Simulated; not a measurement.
# Se2SmCs, PBE: a self-consistent calculation at fixed positions

Program: an electronic-structure code (development build), plane waves with its own PAW datasets. The cell is a known structure type with other elements put in, then strained and with its atoms displaced. It was generated, and needn't be a real material.

## Input

Lengths are in Å, energies in eV and positions fractional. Keys for the starting density, mixing and convergence are left out.

```yaml
crystal:
  lattice:
    - [2.237054, 3.907385, 0.012691]
    - [-2.146281, 3.854977, -0.047585]
    - [0.080754, -2.624557, 8.180388]
  atoms:
    - { symbol: Se, position: [0.221824, 0.298025, 0.74022] }
    - { symbol: Se, position: [0.816364, 0.697493, 0.316683] }
    - { symbol: Sm, position: [0.37344, 0.572086, 0.508211] }
    - { symbol: Cs, position: [0.94362, 0.960695, 0.961431] }
kpoints:
  mp_grid: { grid: [5, 5, 3], shift: [0.5, 0.5, 0.5] }
magnetization:
  spin_polarized: false
scf:
  occupations: { method: fermi_dirac }
  lower_state_search: "off"
hamiltonian:
  pseudopotentials: { kind: paw }
  xc: pbe
basis:
  ecutwfc: 420
```

## Result

- Free energy: -24853.9395 eV per cell, -6213.4849 eV per atom (its zero depends on the PAW datasets)
- Energy extrapolated to zero smearing: -24853.5160 eV per cell
- Valence electrons: 57
- k-points at the start of the run: 38
- Spin: not polarised

Electrons near each atom are the smooth valence density's integral over a sphere (radii in Å: Se 1.40, Sm 1.40, Cs 1.40). The spheres may overlap, only waves up to 11 Å⁻¹ are summed, and the values aren't ionic charges.

| Atom | Electrons |
|---|---|
| Se 1 | 15.11 |
| Se 2 | 15.11 |
| Sm 3 | 13.68 |
| Cs 4 | 6.76 |

Long-wave Fourier components of the smooth valence density, as its integral over the cell times exp(-iG·r), in electrons:

| h k l | d, Å | Re | Im |
|---|---|---|---|
| 0 0 1 | 8.166 | -14.1 | 3.85 |
| 0 0 2 | 4.083 | -6.33 | 9.10 |
| 1 1 -1 | 3.838 | 0.94 | -1.99 |
| 1 0 0 | 3.819 | 4.20 | -6.88 |
| 0 1 0 | 3.717 | -12.8 | 5.43 |
| 1 1 0 | 3.689 | -11.4 | 8.49 |
| 1 0 -1 | 3.657 | -13.6 | 6.74 |
| 0 1 -1 | 3.638 | -6.90 | -7.97 |
| 1 1 -2 | 3.292 | 31.8 | 9.56 |
| 1 0 1 | 3.291 | 28.8 | 2.43 |
| 0 1 1 | 3.175 | 33.3 | -6.62 |
| 0 1 -2 | 3.033 | 9.43 | 8.08 |
| 1 1 1 | 3.028 | -1.60 | -1.68 |
| 1 0 -2 | 3.001 | 1.49 | -6.26 |

This state isn't known to be the ground state.
